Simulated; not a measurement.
# Sr4Zn2N4, LDA: a self-consistent calculation at fixed positions

Program: an electronic-structure code (development build), plane waves with its own PAW datasets. The cell is strained, with displaced atoms. It was generated, and needn't be a real material.

## Input

Lengths are in Å, energies in eV and positions fractional. Keys for the starting density, mixing and convergence are left out.

```yaml
crystal:
  lattice:
    - [0.004921, 7.813722, -0.002159]
    - [3.904897, 0.00246, 0.000615]
    - [1.952647, 1.956471, -6.551684]
  atoms:
    - { symbol: Sr, position: [0.175406, 0.340726, 0.324758] }
    - { symbol: Sr, position: [0.701358, 0.296296, 0.297024] }
    - { symbol: Sr, position: [0.341194, 0.606909, 0.728747] }
    - { symbol: Sr, position: [0.852952, 0.661513, 0.675221] }
    - { symbol: Zn, position: [0.005127, 0.070836, 0.966457] }
    - { symbol: Zn, position: [0.49417, 0.068684, 0.036072] }
    - { symbol: "N", position: [0.069411, 0.180719, 0.714538] }
    - { symbol: "N", position: [0.596677, 0.127253, 0.668668] }
    - { symbol: "N", position: [0.411782, 0.890407, 0.285135] }
    - { symbol: "N", position: [0.895669, 0.824701, 0.294405] }
kpoints:
  mp_grid: { grid: [3, 5, 3], shift: [0.5, 0.0, 0.0] }
magnetization:
  spin_polarized: false
scf:
  occupations: { method: gaussian, width: 0.0656 }
  lower_state_search: "off"
hamiltonian:
  pseudopotentials: { kind: paw }
  xc: lda
basis:
  ecutwfc: 420
```

## Result

- Free energy: -21768.4240 eV per cell, -2176.8424 eV per atom (its zero depends on the PAW datasets)
- Energy extrapolated to zero smearing: -21768.4240 eV per cell
- Valence electrons: 84
- k-points at the start of the run: 23
- Spin: not polarised

Electrons near each atom are the smooth valence density's integral over a sphere (radii in Å: Sr 1.40, Zn 1.40, N 1.02). The spheres may overlap, only waves up to 11 Å⁻¹ are summed, and the values aren't ionic charges.

| Atom | Electrons |
|---|---|
| Sr 1 | 8.10 |
| Sr 2 | 8.22 |
| Sr 3 | 8.05 |
| Sr 4 | 8.13 |
| Zn 5 | 12.08 |
| Zn 6 | 11.98 |
| N 7 | 4.89 |
| N 8 | 4.52 |
| N 9 | 4.83 |
| N 10 | 4.62 |

Long-wave Fourier components of the smooth valence density, as the integral over the cell of the density times exp(-iG·r), in electrons:

| h k l | d, Å | Re | Im |
|---|---|---|---|
| 1 0 0 | 7.487 | 1.90 | 0.63 |
| 0 0 1 | 6.551 | 4.56 | -0.35 |
| 1 0 1 | 5.825 | 0.15 | 1.96 |
| 1 0 -1 | 4.351 | -2.83 | -7.07 |
| 2 0 1 | 3.744 | 16.7 | 5.37 |
| 2 0 0 | 3.743 | 13.4 | 3.58 |
| 0 1 0 | 3.743 | 14.1 | -10.3 |
| 0 1 1 | 3.742 | 11.9 | -9.60 |
| 1 1 1 | 3.464 | 3.77 | 2.07 |
| 1 -1 0 | 3.461 | -1.26 | 2.04 |
| 1 0 2 | 3.377 | 3.76 | 8.14 |
| 0 0 2 | 3.276 | -11.8 | -0.02 |
| 1 1 0 | 3.245 | -3.05 | 2.06 |
| 1 -1 -1 | 3.241 | 4.60 | -6.21 |

This state isn't known to be the ground state.
